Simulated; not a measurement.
# P2Ag2Sr2, PBE: a self-consistent calculation at fixed positions

Program: an electronic-structure code (development build), plane waves with its own PAW datasets. The cell is a crystal's, with a point defect. It was generated, and needn't be a real material.

## Input

Lengths are in Å, energies in eV and positions fractional. Keys for the starting density, mixing and convergence are left out.

```yaml
crystal:
  lattice:
    - [4.443354, -0.000572, -0.019871]
    - [-2.222172, 3.892695, -0.017022]
    - [-0.037092, -0.058104, 8.338237]
  atoms:
    - { symbol: P, position: [0.3082, 0.67595, 0.233847] }
    - { symbol: P, position: [0.727225, 0.376011, 0.781628] }
    - { symbol: Ag, position: [0.960552, 0.016923, 0.977635] }
    - { symbol: Sr, position: [0.019013, 0.014209, 0.464725] }
    - { symbol: Sr, position: [0.316877, 0.658676, 0.747592] }
    - { symbol: Ag, position: [0.670189, 0.349175, 0.26291] }
kpoints:
  mp_grid: { grid: [5, 5, 2], shift: [0.0, 0.0, 0.5] }
magnetization:
  spin_polarized: false
scf:
  occupations: { method: fermi_dirac }
  lower_state_search: "off"
hamiltonian:
  pseudopotentials: { kind: paw }
  xc: pbe
basis:
  ecutwfc: 420
```

## Result

- Free energy: -23780.7941 eV per cell, -3963.4657 eV per atom (its zero depends on the PAW datasets)
- Energy extrapolated to zero smearing: -23780.7855 eV per cell
- Valence electrons: 68
- k-points at the start of the run: 25
- Spin: not polarised

Electrons near each atom are the smooth valence density's integral over a sphere (radii in Å: P 1.39, Ag 1.40, Sr 1.40). The spheres may overlap, only waves up to 11 Å⁻¹ are summed, and the values aren't ionic charges.

| Atom | Electrons |
|---|---|
| P 1 | 4.37 |
| P 2 | 4.68 |
| Ag 3 | 17.86 |
| Sr 4 | 8.08 |
| Sr 5 | 8.46 |
| Ag 6 | 18.14 |

Long-wave Fourier components of the smooth valence density, as the integral over the cell of the density times exp(-iG·r), in electrons:

| h k l | d, Å | Re | Im |
|---|---|---|---|
| 0 0 1 | 8.337 | 8.98 | -8.51 |
| 0 0 2 | 4.169 | -7.07 | 9.98 |
| 0 1 0 | 3.892 | 5.40 | -8.55 |
| 1 -1 0 | 3.859 | 6.52 | -3.60 |
| 1 0 0 | 3.858 | 9.24 | 10.6 |
| 0 1 -1 | 3.546 | 20.7 | -5.50 |
| 1 0 -1 | 3.521 | -3.32 | -2.40 |
| 0 1 1 | 3.508 | -3.16 | 4.98 |
| 1 -1 -1 | 3.503 | 21.9 | 1.89 |
| 1 -1 1 | 3.501 | -6.30 | 9.55 |
| 1 0 1 | 3.482 | 20.4 | 8.97 |
| 0 1 -2 | 2.865 | 23.8 | 0.25 |
| 1 0 -2 | 2.853 | 26.8 | -8.42 |
| 1 -1 -2 | 2.833 | 22.7 | 7.00 |

This state isn't known to be the ground state.
